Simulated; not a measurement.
# Si2F2Hg, PBE: a self-consistent calculation at fixed positions

Program: an electronic-structure code (development build), plane waves with its own PAW datasets. The cell is a known structure type with other elements put in, then strained and with its atoms displaced. It was generated, and needn't be a real material.

## Input

Lengths are in Å, energies in eV and positions fractional. Keys for the starting density, mixing and convergence are left out.

```yaml
crystal:
  lattice:
    - [-0.003206, 3.293176, -0.00816]
    - [3.318503, -0.003206, 0.00583]
    - [1.646295, 1.660875, -6.435014]
  atoms:
    - { symbol: Si, position: [0.31711, 0.324241, 0.356014] }
    - { symbol: Si, position: [0.687167, 0.647976, 0.649022] }
    - { symbol: F, position: [0.153198, 0.139053, 0.717008] }
    - { symbol: F, position: [0.839806, 0.861062, 0.278819] }
    - { symbol: Hg, position: [0.958045, 0.000261, 0.000185] }
kpoints:
  mp_grid: { grid: [6, 6, 3], shift: [0.0, 0.5, 0.0] }
magnetization:
  spin_polarized: false
scf:
  occupations: { method: fermi_dirac }
  lower_state_search: "off"
hamiltonian:
  pseudopotentials: { kind: paw }
  xc: pbe
basis:
  ecutwfc: 420
```

## Result

- Free energy: -16692.1208 eV per cell, -3338.4242 eV per atom (its zero depends on the PAW datasets)
- Energy extrapolated to zero smearing: -16692.0922 eV per cell
- Valence electrons: 42
- k-points at the start of the run: 54
- Spin: not polarised

Electrons near each atom are the smooth valence density's integral over a sphere (radii in Å: Si 1.40, F 0.96, Hg 1.40). The spheres may overlap, only waves up to 11 Å⁻¹ are summed, and the values aren't ionic charges.

| Atom | Electrons |
|---|---|
| Si 1 | 2.94 |
| Si 2 | 2.95 |
| F 3 | 6.85 |
| F 4 | 6.88 |
| Hg 5 | 19.37 |

Long-wave Fourier components of the smooth valence density, as its integral over the cell times exp(-iG·r), in electrons:

| h k l | d, Å | Re | Im |
|---|---|---|---|
| 0 0 1 | 6.434 | 11.6 | 0.00 |
| 0 0 2 | 3.217 | 2.44 | -0.27 |
| 0 1 0 | 3.216 | 18.9 | -0.12 |
| 0 1 1 | 3.211 | 19.1 | -0.02 |
| 1 0 1 | 3.194 | 19.1 | 3.69 |
| 1 0 0 | 3.187 | 17.7 | 3.55 |
| 0 1 -1 | 2.629 | 3.54 | 0.22 |
| 0 1 2 | 2.620 | 3.34 | -0.22 |
| 1 0 2 | 2.618 | 3.60 | 2.41 |
| 1 0 -1 | 2.606 | 2.52 | 2.80 |
| 1 -1 0 | 2.340 | 19.2 | 2.66 |
| 1 1 1 | 2.335 | 19.2 | 2.84 |
| 1 -1 1 | 2.203 | 7.83 | 2.33 |
| 1 1 2 | 2.196 | 7.60 | 2.24 |

This state isn't known to be the ground state.
